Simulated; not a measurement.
# Tb4Se3F2, revPBE: a self-consistent calculation at fixed positions

Program: an electronic-structure code (development build), plane waves with its own PAW datasets. The cell is a known structure type with other elements put in, then strained and with its atoms displaced. It was generated, and needn't be a real material.

## Input

Lengths are in Å, energies in eV and positions fractional. Keys for the starting density, mixing and convergence are left out.

```yaml
crystal:
  lattice:
    - [0.045125, 3.925321, 0.022339]
    - [6.526339, -1.886352, 0.003583]
    - [0.037539, 1.918396, -7.561691]
  atoms:
    - { symbol: Tb, position: [0.138819, 0.893349, 0.62484] }
    - { symbol: Tb, position: [0.908092, 0.113064, 0.355845] }
    - { symbol: Se, position: [0.00983, 0.002323, 0.009972] }
    - { symbol: F, position: [0.313962, 0.920313, 0.361985] }
    - { symbol: F, position: [0.722302, 0.079598, 0.639189] }
    - { symbol: Se, position: [0.407969, 0.558325, 0.769171] }
    - { symbol: Se, position: [0.590726, 0.449332, 0.240851] }
    - { symbol: Tb, position: [0.262374, 0.731906, 0.169136] }
    - { symbol: Tb, position: [0.637268, 0.268042, 0.87586] }
kpoints:
  mp_grid: { grid: [5, 3, 3], shift: [0.0, 0.0, 0.0] }
magnetization:
  spin_polarized: false
scf:
  occupations: { method: fermi_dirac, width: 0.0411 }
  lower_state_search: "off"
hamiltonian:
  pseudopotentials: { kind: paw }
  xc: revpbe
basis:
  ecutwfc: 420
```

## Result

- Free energy: -57836.8748 eV per cell, -6426.3194 eV per atom (its zero depends on the PAW datasets)
- Energy extrapolated to zero smearing: -57836.5957 eV per cell
- Valence electrons: 138
- k-points at the start of the run: 23
- Spin: not polarised

Electrons near each atom are the smooth valence density's integral over a sphere (radii in Å: Tb 1.40, Se 1.40, F 0.96). The spheres may overlap, only waves up to 11 Å⁻¹ are summed, and the values aren't ionic charges.

| Atom | Electrons |
|---|---|
| Tb 1 | 17.18 |
| Tb 2 | 17.15 |
| Se 3 | 15.30 |
| F 4 | 6.93 |
| F 5 | 6.82 |
| Se 6 | 15.09 |
| Se 7 | 15.15 |
| Tb 8 | 17.27 |
| Tb 9 | 17.05 |

Long-wave Fourier components of the smooth valence density, as its integral over the cell times exp(-iG·r), in electrons:

| h k l | d, Å | Re | Im |
|---|---|---|---|
| 0 0 1 | 7.572 | 6.88 | -5.32 |
| 0 1 0 | 6.548 | 20.5 | -0.05 |
| 0 1 -1 | 4.953 | -18.4 | -2.94 |
| 0 1 1 | 4.953 | -8.64 | -4.81 |
| 0 0 2 | 3.786 | -24.4 | 1.60 |
| 1 0 0 | 3.680 | -1.65 | -6.60 |
| 1 0 1 | 3.661 | -8.17 | -5.66 |
| 1 -1 0 | 3.636 | 1.04 | -6.95 |
| 1 -1 1 | 3.618 | 6.25 | -3.00 |
| 0 1 -2 | 3.278 | -2.08 | -1.72 |
| 0 1 2 | 3.278 | 61.6 | -8.87 |
| 0 2 0 | 3.274 | 16.2 | -1.40 |
| 1 0 -1 | 3.044 | -4.93 | 8.55 |
| 1 -1 -1 | 3.019 | 1.33 | -5.71 |

This state isn't known to be the ground state.
